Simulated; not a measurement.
# AuLi2Sb, PBE: a self-consistent calculation at fixed positions

Program: an electronic-structure code (development build), plane waves with its own PAW datasets. The cell is strained, with displaced atoms. It was generated, and needn't be a real material.

## Input

Lengths are in Å, energies in eV and positions fractional. Keys for the starting density, mixing and convergence are left out.

```yaml
crystal:
  lattice:
    - [-0.002044, 3.189365, 3.189501]
    - [3.187796, -0.006117, 3.193574]
    - [3.193171, 3.198812, -0.011491]
  atoms:
    - { symbol: Au, position: [0.713006, 0.767084, 0.754037] }
    - { symbol: Li, position: [0.645497, 0.498205, 0.471904] }
    - { symbol: Sb, position: [0.009625, 0.978392, 0.022028] }
    - { symbol: Li, position: [0.307337, 0.215027, 0.228237] }
kpoints:
  mp_grid: { grid: [5, 5, 5], shift: [0.0, 0.0, 0.5] }
magnetization:
  spin_polarized: false
scf:
  occupations: { method: fermi_dirac }
  lower_state_search: "off"
hamiltonian:
  pseudopotentials: { kind: paw }
  xc: pbe
basis:
  ecutwfc: 420
```

## Result

- Free energy: -20044.7508 eV per cell, -5011.1877 eV per atom (its zero depends on the PAW datasets)
- Energy extrapolated to zero smearing: -20044.7483 eV per cell
- Valence electrons: 40
- k-points at the start of the run: 63
- Spin: not polarised

Electrons near each atom are the smooth valence density's integral over a sphere (radii in Å: Au 1.40, Li 1.40, Sb 1.40). The spheres may overlap, only waves up to 11 Å⁻¹ are summed, and the values aren't ionic charges.

| Atom | Electrons |
|---|---|
| Au 1 | 18.02 |
| Li 2 | 3.05 |
| Sb 3 | 13.33 |
| Li 4 | 2.87 |

Long-wave Fourier components of the smooth valence density, as the integral over the cell of the density times exp(-iG·r), in electrons:

| h k l | d, Å | Re | Im |
|---|---|---|---|
| 0 0 1 | 3.700 | 8.87 | 9.85 |
| 0 1 0 | 3.691 | 10.1 | 13.0 |
| 1 0 0 | 3.685 | 5.17 | 12.4 |
| 1 1 1 | 3.682 | 10.2 | -10.8 |
| 1 1 0 | 3.197 | -3.65 | -2.10 |
| 1 0 1 | 3.197 | -3.35 | -5.30 |
| 0 1 1 | 3.192 | -2.77 | 1.28 |
| 0 1 -1 | 2.266 | 18.1 | 0.97 |
| 1 0 -1 | 2.261 | 17.0 | 0.53 |
| 1 1 2 | 2.260 | 17.9 | -1.30 |
| 1 -1 0 | 2.257 | 16.8 | -0.60 |
| 1 2 1 | 2.256 | 17.8 | -0.27 |
| 2 1 1 | 2.255 | 15.9 | -0.17 |
| 1 1 -1 | 1.932 | 3.36 | 7.56 |

This state isn't known to be the ground state.
